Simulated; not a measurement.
# Cu6P2S8, r2SCAN: a self-consistent calculation at fixed positions

Program: an electronic-structure code (development build), plane waves with its own PAW datasets. The cell is strained, with displaced atoms. It was generated, and needn't be a real material.

## Input

Lengths are in Å, energies in eV and positions fractional. Keys for the starting density, mixing and convergence are left out.

```yaml
crystal:
  lattice:
    - [7.280852, 0.021296, 0.007698]
    - [0.018538, 6.34294, 0.01155]
    - [0.006422, 0.011069, 6.087532]
  atoms:
    - { symbol: Cu, position: [0.741482, 0.179894, 0.062715] }
    - { symbol: Cu, position: [0.735332, 0.805172, 0.565182] }
    - { symbol: Cu, position: [0.263563, 0.145352, 0.075254] }
    - { symbol: Cu, position: [0.266792, 0.816295, 0.602378] }
    - { symbol: P, position: [0.003122, 0.322732, 0.61943] }
    - { symbol: P, position: [0.513308, 0.651008, 0.107042] }
    - { symbol: Cu, position: [0.999802, 0.675137, 0.104562] }
    - { symbol: Cu, position: [0.494409, 0.339634, 0.596473] }
    - { symbol: S, position: [0.996902, 0.289274, 0.245543] }
    - { symbol: S, position: [0.517945, 0.69664, 0.752697] }
    - { symbol: S, position: [0.00334, 0.590284, 0.745715] }
    - { symbol: S, position: [0.495588, 0.387719, 0.216094] }
    - { symbol: S, position: [0.700502, 0.836377, 0.224161] }
    - { symbol: S, position: [0.753446, 0.154743, 0.721965] }
    - { symbol: S, position: [0.26491, 0.834671, 0.200569] }
    - { symbol: S, position: [0.233749, 0.165408, 0.682894] }
kpoints:
  mp_grid: { grid: [3, 3, 3], shift: [0.5, 0.5, 0.0] }
magnetization:
  spin_polarized: false
scf:
  occupations: { method: fermi_dirac }
  lower_state_search: "off"
hamiltonian:
  pseudopotentials: { kind: paw }
  xc: r2scan
basis:
  ecutwfc: 500
```

## Result

- Free energy: -48555.1982 eV per cell, -3034.6999 eV per atom (its zero depends on the PAW datasets)
- Energy extrapolated to zero smearing: -48555.1980 eV per cell
- Valence electrons: 172
- k-points at the start of the run: 14
- Spin: not polarised

Electrons near each atom are the smooth valence density's integral over a sphere (radii in Å: Cu 1.40, P 1.39, S 1.32). The spheres may overlap, only waves up to 11 Å⁻¹ are summed, and the values aren't ionic charges.

| Atom | Electrons |
|---|---|
| Cu 1 | 18.86 |
| Cu 2 | 18.96 |
| Cu 3 | 18.73 |
| Cu 4 | 18.66 |
| P 5 | 5.55 |
| P 6 | 5.89 |
| Cu 7 | 18.52 |
| Cu 8 | 18.59 |
| S 9 | 5.40 |
| S 10 | 5.72 |
| S 11 | 5.77 |
| S 12 | 5.89 |
| S 13 | 5.81 |
| S 14 | 5.61 |
| S 15 | 5.60 |
| S 16 | 5.71 |

Long-wave Fourier components of the smooth valence density, as the integral over the cell of the density times exp(-iG·r), in electrons:

| h k l | d, Å | Re | Im |
|---|---|---|---|
| 1 0 0 | 7.281 | -7.40 | -0.09 |
| 0 1 0 | 6.343 | 9.71 | 2.79 |
| 0 0 1 | 6.088 | 1.93 | 2.17 |
| 1 1 0 | 4.796 | -0.96 | 13.8 |
| 1 -1 0 | 4.769 | -1.72 | -21.5 |
| 1 0 1 | 4.675 | 23.6 | -14.8 |
| 1 0 -1 | 4.665 | 19.8 | 14.2 |
| 0 1 1 | 4.400 | -0.96 | -24.0 |
| 0 1 -1 | 4.384 | 11.1 | -20.0 |
| 1 1 1 | 3.775 | -2.48 | 9.51 |
| 1 1 -1 | 3.760 | -7.01 | -5.17 |
| 1 -1 -1 | 3.756 | -12.6 | -9.36 |
| 1 -1 1 | 3.752 | -19.5 | -4.59 |
| 2 0 0 | 3.640 | -25.4 | -0.47 |

This state isn't known to be the ground state.
